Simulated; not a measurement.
# SBeO4, PBE: a self-consistent calculation at fixed positions

Program: an electronic-structure code (development build), plane waves with its own PAW datasets. The cell matches entry 1528540 of the Crystallography Open Database, at 1.010 times its volume per atom.

## Input

Lengths are in Å, energies in eV and positions fractional. Keys for the starting density, mixing and convergence are left out.

```yaml
crystal:
  lattice:
    - [0.0, 4.504509, 0.0]
    - [4.504509, 0.0, 0.0]
    - [2.252254, 2.252254, -3.461148]
  atoms:
    - { symbol: S, position: [0.0, 0.0, 0.0] }
    - { symbol: Be, position: [0.75, 0.25, 0.5] }
    - { symbol: O, position: [0.364, 0.002, 0.74] }
    - { symbol: O, position: [0.998, 0.104, 0.26] }
    - { symbol: O, position: [0.896, 0.258, 0.74] }
    - { symbol: O, position: [0.742, 0.636, 0.26] }
kpoints:
  mp_grid: { grid: [5, 5, 5], shift: [0.0, 0.0, 0.5] }
magnetization:
  spin_polarized: false
scf:
  occupations: { method: fermi_dirac, width: 0.0976 }
  lower_state_search: "off"
hamiltonian:
  pseudopotentials: { kind: paw }
  xc: pbe
basis:
  ecutwfc: 420
```

## Result

- Free energy: -3265.3146 eV per cell, -544.2191 eV per atom (its zero depends on the PAW datasets)
- Energy extrapolated to zero smearing: -3265.3146 eV per cell
- Valence electrons: 32
- k-points at the start of the run: 21
- Spin: not polarised

Electrons near each atom are the smooth valence density's integral over a sphere (radii in Å: S 1.32, Be 1.31, O 0.95). The spheres may overlap, only waves up to 11 Å⁻¹ are summed, and the values aren't ionic charges.

| Atom | Electrons |
|---|---|
| S 1 | 9.66 |
| Be 2 | 5.28 |
| O 3 | 5.99 |
| O 4 | 5.99 |
| O 5 | 5.99 |
| O 6 | 5.99 |

Long-wave Fourier components of the smooth valence density, as its integral over the cell times exp(-iG·r), in electrons:

| h k l | d, Å | Re | Im |
|---|---|---|---|
| 0 1 0 | 3.776 | 8.48 | -5.08 |
| 0 1 1 | 3.776 | 8.48 | 5.08 |
| 1 0 0 | 3.776 | 8.48 | 5.08 |
| 1 0 1 | 3.776 | 8.48 | -5.08 |
| 0 0 1 | 3.461 | 0.88 | 0.00 |
| 1 -1 0 | 3.185 | 3.16 | 0.00 |
| 1 1 1 | 3.185 | 3.16 | 0.00 |
| 1 1 0 | 2.344 | 1.43 | -10.6 |
| 1 1 2 | 2.344 | 1.43 | 10.6 |
| 1 -1 1 | 2.344 | 1.43 | -10.6 |
| 1 -1 -1 | 2.344 | 1.43 | 10.6 |
| 0 2 1 | 2.252 | -5.75 | 0.00 |
| 2 0 1 | 2.252 | -5.75 | 0.00 |
| 0 1 -1 | 2.054 | -3.08 | -2.32 |

This state isn't known to be the ground state.
